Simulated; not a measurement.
# Ag2Sn2, a composed functional: a self-consistent calculation at fixed positions

Program: an electronic-structure code (development build), plane waves with its own PAW datasets. The cell is a known structure type with other elements put in, then strained and with its atoms displaced. It was generated, and needn't be a real material.

## Input

Lengths are in Å, energies in eV and positions fractional. Keys for the starting density, mixing and convergence are left out.

```yaml
crystal:
  lattice:
    - [4.443136, 0.015902, -0.039339]
    - [-2.207796, 3.843965, 0.015389]
    - [-0.047751, -0.006, 5.370844]
  atoms:
    - { symbol: Ag, position: [0.014991, 0.006071, 0.994102] }
    - { symbol: Ag, position: [0.015447, 0.007267, 0.490365] }
    - { symbol: Sn, position: [0.344818, 0.685285, 0.259724] }
    - { symbol: Sn, position: [0.666688, 0.326489, 0.750706] }
kpoints:
  mp_grid: { grid: [5, 5, 4], shift: [0.5, 0.5, 0.5] }
magnetization:
  spin_polarized: false
scf:
  occupations: { method: cold, width: 0.0683 }
  lower_state_search: "off"
hamiltonian:
  pseudopotentials: { kind: paw }
  xc: { exchange: b88, correlation: pbe }
basis:
  ecutwfc: 420
```

## Result

- Free energy: -27305.9037 eV per cell, -6826.4759 eV per atom (its zero depends on the PAW datasets)
- Energy extrapolated to zero smearing: -27305.9030 eV per cell
- Valence electrons: 66
- k-points at the start of the run: 50
- Spin: not polarised

Electrons near each atom are the smooth valence density's integral over a sphere (radii in Å: Ag 1.40, Sn 1.40). The spheres may overlap, only waves up to 11 Å⁻¹ are summed, and the values aren't ionic charges.

| Atom | Electrons |
|---|---|
| Ag 1 | 18.19 |
| Ag 2 | 18.22 |
| Sn 3 | 12.18 |
| Sn 4 | 12.18 |

Long-wave Fourier components of the smooth valence density, as its integral over the cell times exp(-iG·r), in electrons:

| h k l | d, Å | Re | Im |
|---|---|---|---|
| 0 0 1 | 5.370 | -0.63 | -0.37 |
| 1 0 0 | 3.860 | 18.8 | -2.43 |
| 0 1 0 | 3.852 | 20.9 | -0.92 |
| 1 -1 0 | 3.837 | 18.7 | -1.58 |
| 1 0 -1 | 3.159 | 14.6 | 0.29 |
| 1 -1 -1 | 3.143 | -13.9 | -0.22 |
| 0 1 -1 | 3.133 | -14.9 | 0.46 |
| 0 1 1 | 3.127 | 15.3 | -1.28 |
| 1 0 1 | 3.110 | -13.9 | 0.69 |
| 1 -1 1 | 3.101 | 14.3 | -0.82 |
| 0 0 2 | 2.685 | 8.31 | 3.22 |
| 1 1 0 | 2.230 | 30.8 | -3.49 |
| 1 0 -2 | 2.221 | 24.4 | -3.48 |
| 2 -1 0 | 2.221 | 30.7 | -3.25 |

This state isn't known to be the ground state.
